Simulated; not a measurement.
# YBr2O8K3, a composed functional: a self-consistent calculation at fixed positions

Program: an electronic-structure code (development build), plane waves with its own PAW datasets. The cell is a slab in vacuum. It was generated, and needn't be a real material.

## Input

Lengths are in Å, energies in eV and positions fractional. Keys for the starting density, mixing and convergence are left out.

```yaml
crystal:
  lattice:
    - [6.229278, 0.0, 0.0]
    - [-2.996834, -5.527994, 0.0]
    - [0.0, 0.0, 23.85482781]
  atoms:
    - { symbol: "Y", position: [0.985835, 0.04976, 0.643678] }
    - { symbol: Br, position: [0.317499, 0.646287, 0.38264719] }
    - { symbol: Br, position: [0.690699, 0.387119, 0.55654358] }
    - { symbol: O, position: [0.354634, 0.717539, 0.45817773] }
    - { symbol: O, position: [0.684638, 0.369558, 0.49244424] }
    - { symbol: O, position: [0.155592, 0.335141, 0.35818164] }
    - { symbol: O, position: [0.212716, 0.857365, 0.356322] }
    - { symbol: O, position: [0.655193, 0.813926, 0.35796156] }
    - { symbol: O, position: [0.34449, 0.209681, 0.58510676] }
    - { symbol: O, position: [0.847797, 0.258904, 0.58524135] }
    - { symbol: O, position: [0.815289, 0.714669, 0.58756737] }
    - { symbol: K, position: [0.336316, 0.702632, 0.57019584] }
    - { symbol: K, position: [0.676507, 0.339275, 0.37358603] }
    - { symbol: K, position: [0.028719, 0.023104, 0.46851871] }
kpoints:
  mp_grid: { grid: [4, 3, 1], shift: [0.0, 0.0, 0.0] }
magnetization:
  spin_polarized: false
scf:
  occupations: { method: fermi_dirac }
  lower_state_search: "off"
hamiltonian:
  pseudopotentials: { kind: paw }
  xc: { exchange: r2scan, correlation: pbe }
efield:
  axis: 3
  dipole_correction: true
basis:
  ecutwfc: 500
```

## Result

- Free energy: -18603.7458 eV per cell, -1328.8390 eV per atom (its zero depends on the PAW datasets)
- Energy extrapolated to zero smearing: -18603.6345 eV per cell
- Valence electrons: 100
- k-points at the start of the run: 7
- Spin: not polarised

Electrons near each atom are the smooth valence density's integral over a sphere (radii in Å: Y 1.40, Br 1.40, O 0.95, K 1.40). The spheres may overlap, only waves up to 11 Å⁻¹ are summed, and the values aren't ionic charges.

| Atom | Electrons |
|---|---|
| Y 1 | 8.66 |
| Br 2 | 6.97 |
| Br 3 | 8.22 |
| O 4 | 5.58 |
| O 5 | 5.90 |
| O 6 | 5.54 |
| O 7 | 5.51 |
| O 8 | 5.45 |
| O 9 | 5.58 |
| O 10 | 5.81 |
| O 11 | 5.63 |
| K 12 | 7.81 |
| K 13 | 7.79 |
| K 14 | 7.77 |

Long-wave Fourier components of the smooth valence density, as its integral over the cell times exp(-iG·r), in electrons:

| h k l | d, Å | Re | Im |
|---|---|---|---|
| 0 0 1 | 23.855 | -79.4 | -4.76 |
| 0 0 2 | 11.927 | 31.7 | 2.77 |
| 0 0 3 | 7.952 | 13.1 | 7.15 |
| 0 0 4 | 5.964 | -32.1 | -18.3 |
| 0 1 0 | 5.528 | 0.04 | -1.26 |
| 1 0 0 | 5.476 | 2.29 | 0.06 |
| 0 1 1 | 5.385 | 7.75 | 6.42 |
| 0 1 -1 | 5.385 | -4.32 | -3.93 |
| 1 -1 0 | 5.377 | 2.01 | 1.71 |
| 1 0 1 | 5.338 | -6.43 | 6.63 |
| 1 0 -1 | 5.338 | 5.74 | -8.20 |
| 1 -1 1 | 5.246 | 2.64 | 7.79 |
| 1 -1 -1 | 5.246 | -2.98 | -6.90 |
| 0 1 2 | 5.016 | -13.2 | -6.26 |

This state isn't known to be the ground state.
